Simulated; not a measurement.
# Hf2Br6, r2SCAN: a self-consistent calculation at fixed positions

Program: an electronic-structure code (development build), plane waves with its own PAW datasets. The cell is a crystal's, with a point defect. It was generated, and needn't be a real material.

## Input

Lengths are in Å, energies in eV and positions fractional. Keys for the starting density, mixing and convergence are left out.

```yaml
crystal:
  lattice:
    - [3.744428, 6.637392, -0.057973]
    - [-3.822002, 6.682179, 0.058748]
    - [-0.06624, 0.000254, 4.342001]
  atoms:
    - { symbol: Hf, position: [0.344734, 0.311023, 0.272572] }
    - { symbol: Br, position: [0.66226, 0.668022, 0.758311] }
    - { symbol: Br, position: [0.373734, 0.919954, 0.231086] }
    - { symbol: Br, position: [0.089798, 0.303643, 0.734946] }
    - { symbol: Br, position: [0.680498, 0.374828, 0.251432] }
    - { symbol: Hf, position: [0.62057, 0.063523, 0.742227] }
    - { symbol: Br, position: [0.915427, 0.702051, 0.232744] }
    - { symbol: Br, position: [0.30214, 0.620768, 0.769401] }
kpoints:
  mp_grid: { grid: [3, 3, 4], shift: [0.5, 0.5, 0.5] }
magnetization:
  spin_polarized: false
scf:
  occupations: { method: fermi_dirac }
  lower_state_search: "off"
hamiltonian:
  pseudopotentials: { kind: paw }
  xc: r2scan
basis:
  ecutwfc: 500
```

## Result

- Free energy: -48225.2306 eV per cell, -6028.1538 eV per atom (its zero depends on the PAW datasets)
- Energy extrapolated to zero smearing: -48225.1105 eV per cell
- Valence electrons: 94
- k-points at the start of the run: 18
- Spin: not polarised

Electrons near each atom are the smooth valence density's integral over a sphere (radii in Å: Hf 1.40, Br 1.40). The spheres may overlap, only waves up to 11 Å⁻¹ are summed, and the values aren't ionic charges.

| Atom | Electrons |
|---|---|
| Hf 1 | 23.75 |
| Br 2 | 6.06 |
| Br 3 | 6.03 |
| Br 4 | 6.06 |
| Br 5 | 6.03 |
| Hf 6 | 23.63 |
| Br 7 | 6.05 |
| Br 8 | 6.04 |

Long-wave Fourier components of the smooth valence density, as its integral over the cell times exp(-iG·r), in electrons:

| h k l | d, Å | Re | Im |
|---|---|---|---|
| 1 1 0 | 6.659 | -25.2 | 31.1 |
| 0 1 0 | 6.610 | 2.98 | -22.9 |
| 1 0 0 | 6.544 | -31.6 | -3.03 |
| 0 0 1 | 4.340 | -2.66 | -0.02 |
| 1 2 0 | 3.849 | 13.3 | 19.4 |
| 2 1 0 | 3.809 | 7.56 | -14.7 |
| 1 -1 0 | 3.782 | -0.23 | 1.20 |
| 0 1 1 | 3.674 | -9.76 | 23.7 |
| 1 0 -1 | 3.662 | 25.5 | 3.65 |
| 1 1 -1 | 3.636 | 2.20 | -4.59 |
| 1 1 1 | 3.636 | 1.94 | -1.40 |
| 0 1 -1 | 3.584 | 9.91 | -14.7 |
| 1 0 1 | 3.574 | -21.7 | -0.85 |
| 2 2 0 | 3.330 | -18.5 | -25.7 |

This state isn't known to be the ground state.
